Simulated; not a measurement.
# S4ZnIn2, PBE with spin-orbit coupling: a self-consistent calculation at fixed positions

Program: an electronic-structure code (development build), plane waves with its own PAW datasets. The cell is strained, with displaced atoms. It was generated, and needn't be a real material.

## Input

Lengths are in Å, energies in eV and positions fractional. Keys for the starting density, mixing and convergence are left out.

```yaml
crystal:
  lattice:
    - [3.70585, -0.071909, 0.045555]
    - [-1.9152, 3.403908, -0.056526]
    - [-1.727512, 1.033568, 12.590438]
  atoms:
    - { symbol: S, position: [0.431178, 0.534127, 0.369926] }
    - { symbol: S, position: [0.320362, 0.780953, 0.867271] }
    - { symbol: S, position: [0.900812, 0.172955, 0.590954] }
    - { symbol: S, position: [0.030845, 0.958062, 0.113622] }
    - { symbol: Zn, position: [0.378298, 0.66054, 0.192639] }
    - { symbol: In, position: [0.106922, 0.810201, 0.505387] }
    - { symbol: In, position: [0.899253, 0.037011, 0.824204] }
kpoints:
  mp_grid: { grid: [6, 5, 2], shift: [0.5, 0.5, 0.5] }
magnetization:
  noncollinear: true
  spin_orbit: true
scf:
  occupations: { method: gaussian, width: 0.012 }
hamiltonian:
  pseudopotentials: { kind: paw_fr }
  xc: pbe
basis:
  ecutwfc: 420
```

## Result

- Free energy: -18126.7258 eV per cell, -2589.5323 eV per atom (its zero depends on the PAW datasets)
- Energy extrapolated to zero smearing: -18126.7258 eV per cell
- Valence electrons: 62
- k-points at the start of the run: 30
- Spin: spinor wavefunctions, with every site's spin moment under 0.01 μB

Electrons near each atom are the smooth valence density's integral over a sphere (radii in Å: S 1.32, Zn 1.40, In 1.40). The spheres may overlap, only waves up to 11 Å⁻¹ are summed, and the values aren't ionic charges.

| Atom | Electrons |
|---|---|
| S 1 | 5.31 |
| S 2 | 5.92 |
| S 3 | 5.48 |
| S 4 | 5.31 |
| Zn 5 | 11.44 |
| In 6 | 11.56 |
| In 7 | 12.04 |

Long-wave Fourier components of the smooth valence density, as its integral over the cell times exp(-iG·r), in electrons:

| h k l | d, Å | Re | Im |
|---|---|---|---|
| 0 0 1 | 12.620 | -3.30 | -0.12 |
| 0 0 2 | 6.310 | -1.60 | 1.36 |
| 0 0 3 | 4.207 | -28.9 | 4.09 |
| 0 1 0 | 3.358 | 8.43 | 15.1 |
| 0 1 1 | 3.303 | 11.0 | 11.8 |
| 1 -1 -1 | 3.276 | 1.80 | 8.97 |
| 1 -1 0 | 3.265 | 2.82 | 11.3 |
| 0 1 -1 | 3.191 | -6.21 | -14.0 |
| 1 0 0 | 3.186 | 7.62 | -9.05 |
| 0 0 4 | 3.155 | -3.66 | -3.93 |
| 1 0 -1 | 3.144 | 5.30 | -9.90 |
| 1 -1 -2 | 3.085 | -2.77 | -19.0 |
| 1 -1 1 | 3.057 | 3.88 | 9.47 |
| 0 1 2 | 3.054 | 4.56 | 4.40 |

This state isn't known to be the ground state.
